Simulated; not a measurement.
# Ti4O12Th2, PBE +U: a self-consistent calculation at fixed positions

Program: an electronic-structure code (development build), plane waves with its own PAW datasets. The cell matches entry 2310475 of the Crystallography Open Database, at 0.980 times its volume per atom.

## Input

Lengths are in Å, energies in eV and positions fractional. Keys for the starting density, mixing and convergence are left out.

```yaml
crystal:
  lattice:
    - [9.75543979, 0.0, 0.0]
    - [8.2486405, -1.89904305, -6.1215633]
    - [8.2486405, 1.89904305, -6.1215633]
  atoms:
    - { symbol: Ti, position: [0.01925, 0.80275, 0.80275] }
    - { symbol: Ti, position: [0.51925, 0.30275, 0.30275] }
    - { symbol: Ti, position: [0.48075, 0.69725, 0.69725] }
    - { symbol: Ti, position: [0.98075, 0.19725, 0.19725] }
    - { symbol: O, position: [0.0035, 0.2945, 0.2945] }
    - { symbol: O, position: [0.5035, 0.7945, 0.7945] }
    - { symbol: O, position: [0.4965, 0.2055, 0.2055] }
    - { symbol: O, position: [0.9965, 0.7055, 0.7055] }
    - { symbol: Th, position: [0.0, 0.0, 0.0] }
    - { symbol: Th, position: [0.5, 0.5, 0.5] }
    - { symbol: O, position: [0.131, 0.843, 0.843] }
    - { symbol: O, position: [0.631, 0.343, 0.343] }
    - { symbol: O, position: [0.369, 0.657, 0.657] }
    - { symbol: O, position: [0.869, 0.157, 0.157] }
    - { symbol: O, position: [0.2185, 0.4415, 0.4415] }
    - { symbol: O, position: [0.7185, 0.9415, 0.9415] }
    - { symbol: O, position: [0.2815, 0.0585, 0.0585] }
    - { symbol: O, position: [0.7815, 0.5585, 0.5585] }
kpoints:
  mp_grid: { grid: [3, 5, 5], shift: [0.0, 0.5, 0.5] }
magnetization:
  spin_polarized: true
scf:
  occupations: { method: cold, width: 0.0146 }
hamiltonian:
  pseudopotentials: { kind: paw }
  xc: pbe
  hubbard: { projectors: atomic, sites: [{ species: Ti, l: d, u_eff: 3.86 }] }
basis:
  ecutwfc: 420
```

## Result

- Free energy: -43287.0569 eV per cell, -2404.8365 eV per atom (its zero depends on the PAW datasets)
- Energy extrapolated to zero smearing: -43287.0569 eV per cell
- Valence electrons: 144
- k-points at the start of the run: 24
- Spin: collinear, with every site's spin moment under 0.01 μB

Electrons near each atom are the smooth valence density's integral over a sphere (radii in Å: Ti 1.40, O 0.95, Th 1.40). The spheres may overlap, only waves up to 11 Å⁻¹ are summed, and the values aren't ionic charges.

| Atom | Electrons |
|---|---|
| Ti 1 | 12.28 |
| Ti 2 | 12.28 |
| Ti 3 | 12.28 |
| Ti 4 | 12.28 |
| O 5 | 5.78 |
| O 6 | 5.78 |
| O 7 | 5.78 |
| O 8 | 5.78 |
| Th 9 | 8.65 |
| Th 10 | 8.65 |
| O 11 | 5.80 |
| O 12 | 5.80 |
| O 13 | 5.80 |
| O 14 | 5.80 |
| O 15 | 5.80 |
| O 16 | 5.80 |
| O 17 | 5.80 |
| O 18 | 5.80 |

Long-wave Fourier components of the smooth valence density, as its integral over the cell times exp(-iG·r), in electrons:

| h k l | d, Å | Re | Im |
|---|---|---|---|
| 0 1 1 | 6.122 | -26.0 | 0.00 |
| 2 2 2 | 4.736 | 14.9 | 0.00 |
| 2 1 1 | 4.273 | -15.2 | 0.00 |
| 1 1 0 | 3.471 | 26.7 | 0.00 |
| 1 0 1 | 3.471 | 26.7 | 0.00 |
| 2 3 3 | 3.376 | 39.9 | 0.00 |
| 1 2 1 | 3.310 | -32.5 | 0.00 |
| 1 1 2 | 3.310 | -32.5 | 0.00 |
| 0 2 2 | 3.061 | 12.1 | 0.00 |
| 2 0 0 | 2.907 | 34.4 | 0.00 |
| 1 0 -1 | 2.793 | 6.83 | 0.00 |
| 1 -1 0 | 2.793 | 6.83 | 0.00 |
| 1 3 2 | 2.558 | -9.64 | 0.00 |
| 1 2 3 | 2.558 | -9.64 | 0.00 |

This state isn't known to be the ground state.
